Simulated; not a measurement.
# BrNC7H4, revPBE: a self-consistent calculation at fixed positions

Program: an electronic-structure code (development build), plane waves with its own PAW datasets. The cell is strained, with displaced atoms. It was generated, and needn't be a real material.

## Input

Lengths are in Å, energies in eV and positions fractional. Keys for the starting density, mixing and convergence are left out.

```yaml
crystal:
  lattice:
    - [4.760013, 4.282862, 0.009939]
    - [4.640819, -4.150787, 0.054992]
    - [0.058071, 0.022602, -4.002019]
  atoms:
    - { symbol: Br, position: [0.117004, 0.112748, 0.612304] }
    - { symbol: "N", position: [0.4232, 0.412081, 0.793239] }
    - { symbol: C, position: [0.67128, 0.65995, 0.070002] }
    - { symbol: C, position: [0.597864, 0.889861, 0.140486] }
    - { symbol: C, position: [0.86675, 0.577967, 0.142615] }
    - { symbol: H, position: [0.439527, 0.925452, 0.039146] }
    - { symbol: H, position: [0.913591, 0.446988, 0.077907] }
    - { symbol: C, position: [0.716688, 0.016098, 0.322979] }
    - { symbol: C, position: [0.985357, 0.726116, 0.287059] }
    - { symbol: H, position: [0.659767, 0.149429, 0.353331] }
    - { symbol: H, position: [0.148044, 0.645028, 0.402504] }
    - { symbol: C, position: [0.934584, 0.910862, 0.314931] }
    - { symbol: C, position: [0.530722, 0.52866, 0.890541] }
kpoints:
  mp_grid: { grid: [3, 3, 5], shift: [0.0, 0.5, 0.0] }
magnetization:
  spin_polarized: false
scf:
  occupations: { method: fermi_dirac }
  lower_state_search: "off"
hamiltonian:
  pseudopotentials: { kind: paw }
  xc: revpbe
basis:
  ecutwfc: 420
```

## Result

- Free energy: -4993.1013 eV per cell, -384.0847 eV per atom (its zero depends on the PAW datasets)
- Energy extrapolated to zero smearing: -4993.1013 eV per cell
- Valence electrons: 44
- k-points at the start of the run: 23
- Spin: not polarised

Electrons near each atom are the smooth valence density's integral over a sphere (radii in Å: Br 1.40, N 1.02, C 1.06, H 0.66). The spheres may overlap, only waves up to 11 Å⁻¹ are summed, and the values aren't ionic charges.

| Atom | Electrons |
|---|---|
| Br 1 | 6.03 |
| N 2 | 5.36 |
| C 3 | 4.75 |
| C 4 | 4.59 |
| C 5 | 5.05 |
| H 6 | 0.86 |
| H 7 | 1.20 |
| C 8 | 4.83 |
| C 9 | 5.13 |
| H 10 | 1.19 |
| H 11 | 0.74 |
| C 12 | 4.73 |
| C 13 | 5.02 |

Long-wave Fourier components of the smooth valence density, as its integral over the cell times exp(-iG·r), in electrons:

| h k l | d, Å | Re | Im |
|---|---|---|---|
| 1 0 0 | 6.365 | 0.59 | 7.69 |
| 0 1 0 | 6.190 | 0.66 | 6.31 |
| 1 1 0 | 4.699 | -1.99 | 2.84 |
| 1 -1 0 | 4.215 | 11.7 | -1.34 |
| 0 0 1 | 4.002 | 3.53 | -7.09 |
| 1 0 1 | 3.409 | 2.70 | -1.99 |
| 1 0 -1 | 3.368 | -17.6 | 11.0 |
| 0 1 -1 | 3.366 | -17.5 | 10.2 |
| 0 1 1 | 3.356 | 1.61 | -1.54 |
| 2 0 0 | 3.183 | 5.93 | -1.92 |
| 0 2 0 | 3.095 | 6.61 | -1.87 |
| 1 1 1 | 3.058 | 1.14 | 2.90 |
| 1 1 -1 | 3.036 | -7.88 | -11.2 |
| 2 1 0 | 2.964 | -2.71 | -4.16 |

This state isn't known to be the ground state.
